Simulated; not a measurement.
# Na2O4Rh2, r2SCAN: a self-consistent calculation at fixed positions

Program: an electronic-structure code (development build), plane waves with its own PAW datasets. The cell is a slab in vacuum. It was generated, and needn't be a real material.

## Input

Lengths are in Å, energies in eV and positions fractional. Keys for the starting density, mixing and convergence are left out.

```yaml
crystal:
  lattice:
    - [6.964919, 0.0, 0.0]
    - [-0.673211, -3.053743, 0.0]
    - [0.0, 0.0, 14.579023]
  atoms:
    - { symbol: Na, position: [0.077195, 0.868356, 0.047494] }
    - { symbol: Na, position: [0.314574, 0.553599, 0.187127] }
    - { symbol: O, position: [0.393885, 0.119142, 0.06968] }
    - { symbol: O, position: [0.68683, 0.717664, 0.219961] }
    - { symbol: O, position: [0.735405, 0.74471, 0.015006] }
    - { symbol: O, position: [0.010858, 0.355971, 0.160271] }
    - { symbol: Rh, position: [0.692548, 0.155322, 0.112256] }
    - { symbol: Rh, position: [0.002833, 0.890608, 0.260235] }
kpoints:
  mp_grid: { grid: [3, 6, 1], shift: [0.0, 0.0, 0.0] }
magnetization:
  spin_polarized: false
scf:
  occupations: { method: fermi_dirac, width: 0.014 }
  lower_state_search: "off"
hamiltonian:
  pseudopotentials: { kind: paw }
  xc: r2scan
basis:
  ecutwfc: 500
```

## Result

- Free energy: -18073.8208 eV per cell, -2259.2276 eV per atom (its zero depends on the PAW datasets)
- Energy extrapolated to zero smearing: -18073.8144 eV per cell
- Valence electrons: 76
- k-points at the start of the run: 10
- Spin: not polarised

Electrons near each atom are the smooth valence density's integral over a sphere (radii in Å: Na 1.40, O 0.95, Rh 1.40). The spheres may overlap, only waves up to 11 Å⁻¹ are summed, and the values aren't ionic charges.

| Atom | Electrons |
|---|---|
| Na 1 | 8.43 |
| Na 2 | 8.54 |
| O 3 | 5.46 |
| O 4 | 5.49 |
| O 5 | 5.48 |
| O 6 | 5.61 |
| Rh 7 | 16.05 |
| Rh 8 | 15.98 |

Long-wave Fourier components of the smooth valence density, as its integral over the cell times exp(-iG·r), in electrons:

| h k l | d, Å | Re | Im |
|---|---|---|---|
| 0 0 1 | 14.579 | 39.1 | -51.9 |
| 0 0 2 | 7.290 | -10.3 | -36.8 |
| 1 0 0 | 6.802 | 12.2 | 9.71 |
| 1 0 1 | 6.164 | 3.15 | -4.04 |
| 1 0 -1 | 6.164 | -6.04 | 18.7 |
| 1 0 2 | 4.973 | -5.15 | 7.12 |
| 1 0 -2 | 4.973 | -16.2 | -1.13 |
| 0 0 3 | 4.860 | -8.59 | -4.11 |
| 1 0 3 | 3.954 | 10.2 | 11.9 |
| 1 0 -3 | 3.954 | 1.54 | -11.9 |
| 0 0 4 | 3.645 | 7.08 | -5.89 |
| 2 0 0 | 3.401 | -0.06 | -9.01 |
| 2 0 1 | 3.312 | -11.5 | -10.0 |
| 2 0 -1 | 3.312 | -2.55 | -3.22 |

This state isn't known to be the ground state.
